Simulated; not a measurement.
# ScO2Cu, a composed functional: a self-consistent calculation at fixed positions

Program: an electronic-structure code (development build), plane waves with its own PAW datasets. The cell is strained, with displaced atoms. It was generated, and needn't be a real material.

## Input

Lengths are in Å, energies in eV and positions fractional. Keys for the starting density, mixing and convergence are left out.

```yaml
crystal:
  lattice:
    - [1.616547, 2.767154, 0.029325]
    - [-1.668816, 2.797331, -0.031135]
    - [-1.544287, 0.940648, 5.678371]
  atoms:
    - { symbol: Sc, position: [0.431324, 0.998064, 0.497286], spin: 0.0 }
    - { symbol: O, position: [0.144241, 0.785877, 0.333429], spin: 0.0 }
    - { symbol: O, position: [0.972296, 0.170779, 0.721626], spin: 0.0 }
    - { symbol: Cu, position: [0.956212, 0.905938, 0.043466], spin: 1.0 }
kpoints:
  mp_grid: { grid: [4, 4, 2], shift: [0, 0, 0] }
magnetization:
  spin_polarized: true
scf:
  occupations: { method: fermi_dirac, width: 0.0155 }
hamiltonian:
  pseudopotentials: { kind: paw }
  xc:
    exchange: pbe
    correlation: pbe
    exx: [{ coeff: 0.279, omega: 0.924 }, { coeff: 0.134 }]
basis:
  ecutwfc: 420
```

## Result

The hybrid ran on the mesh above. Its free energy and density were then corrected to a 6×7×3 mesh, by adding the change that a PBE run showed between the two meshes.

- Free energy: -9898.1046 eV per cell, -2474.5261 eV per atom (its zero depends on the PAW datasets)
- Valence electrons: 42
- k-points at the start of the run: 20
- Spin: collinear, with every site's spin moment under 0.01 μB

Electrons near each atom are the smooth valence density's integral over a sphere (radii in Å: Sc 1.40, O 0.95, Cu 1.40). The spheres may overlap, only waves up to 11 Å⁻¹ are summed, and the values aren't ionic charges.

| Atom | Electrons |
|---|---|
| Sc 1 | 10.28 |
| O 2 | 5.92 |
| O 3 | 5.72 |
| Cu 4 | 19.19 |

Long-wave Fourier components of the smooth valence density, as its integral over the cell times exp(-iG·r), in electrons:

| h k l | d, Å | Re | Im |
|---|---|---|---|
| 0 0 1 | 5.706 | 3.99 | -4.11 |
| 0 0 2 | 2.853 | 11.9 | -5.00 |
| 0 1 1 | 2.797 | 14.0 | 3.97 |
| 1 0 0 | 2.782 | 15.1 | -1.35 |
| 1 1 0 | 2.746 | 10.3 | 6.60 |
| 0 1 0 | 2.731 | 20.4 | 8.25 |
| 1 1 1 | 2.646 | 18.7 | 9.10 |
| 1 0 -1 | 2.641 | 18.3 | 9.11 |
| 1 0 1 | 2.381 | 12.5 | 5.24 |
| 0 1 2 | 2.338 | 11.4 | 2.11 |
| 1 1 -1 | 2.333 | 3.56 | 14.1 |
| 0 1 -1 | 2.226 | -3.40 | 7.36 |
| 1 1 2 | 2.159 | 1.91 | 5.45 |
| 1 0 -2 | 2.137 | -2.48 | 7.33 |

This state isn't known to be the ground state.
